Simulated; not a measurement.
# NSnCa3, r2SCAN: a self-consistent calculation at fixed positions

Program: an electronic-structure code (development build), plane waves with its own PAW datasets. The cell is strained, with displaced atoms. It was generated, and needn't be a real material.

## Input

Lengths are in Å, energies in eV and positions fractional. Keys for the starting density, mixing and convergence are left out.

```yaml
crystal:
  lattice:
    - [5.001796, -0.049116, 0.012635]
    - [-0.049116, 5.001888, 0.077129]
    - [0.012635, 0.077129, 5.161554]
  atoms:
    - { symbol: "N", position: [0.972935, 0.993545, 0.971446] }
    - { symbol: Sn, position: [0.4929, 0.508484, 0.505361] }
    - { symbol: Ca, position: [0.991938, 0.512955, 0.515021] }
    - { symbol: Ca, position: [0.504024, 0.996642, 0.505032] }
    - { symbol: Ca, position: [0.506484, 0.498693, 0.992616] }
kpoints:
  mp_grid: { grid: [4, 4, 4], shift: [0.5, 0.0, 0.0] }
magnetization:
  spin_polarized: false
scf:
  occupations: { method: gaussian, width: 0.0762 }
  lower_state_search: "off"
hamiltonian:
  pseudopotentials: { kind: paw }
  xc: r2scan
basis:
  ecutwfc: 500
```

## Result

- Free energy: -11881.1731 eV per cell, -2376.2346 eV per atom (its zero depends on the PAW datasets)
- Energy extrapolated to zero smearing: -11881.1676 eV per cell
- Valence electrons: 49
- k-points at the start of the run: 32
- Spin: not polarised

Electrons near each atom are the smooth valence density's integral over a sphere (radii in Å: N 1.02, Sn 1.40, Ca 1.40). The spheres may overlap, only waves up to 11 Å⁻¹ are summed, and the values aren't ionic charges.

| Atom | Electrons |
|---|---|
| N 1 | 4.27 |
| Sn 2 | 13.18 |
| Ca 3 | 8.75 |
| Ca 4 | 8.75 |
| Ca 5 | 8.65 |

Long-wave Fourier components of the smooth valence density, as the integral over the cell of the density times exp(-iG·r), in electrons:

| h k l | d, Å | Re | Im |
|---|---|---|---|
| 0 0 1 | 5.160 | -14.8 | 2.59 |
| 1 0 0 | 5.001 | -14.7 | 1.17 |
| 0 1 0 | 4.999 | -14.6 | 1.54 |
| 0 1 1 | 3.646 | 7.12 | -1.39 |
| 1 0 1 | 3.601 | 7.01 | 1.33 |
| 1 0 -1 | 3.581 | 7.30 | 0.39 |
| 1 -1 0 | 3.571 | 7.17 | 0.59 |
| 0 1 -1 | 3.537 | 7.15 | -0.74 |
| 1 1 0 | 3.501 | 7.00 | 0.73 |
| 1 -1 -1 | 2.961 | 11.8 | -0.59 |
| 1 1 1 | 2.932 | 11.5 | 0.78 |
| 1 -1 1 | 2.912 | 11.6 | 0.24 |
| 1 1 -1 | 2.864 | 11.5 | -0.03 |
| 0 0 2 | 2.580 | 24.2 | -0.35 |

This state isn't known to be the ground state.
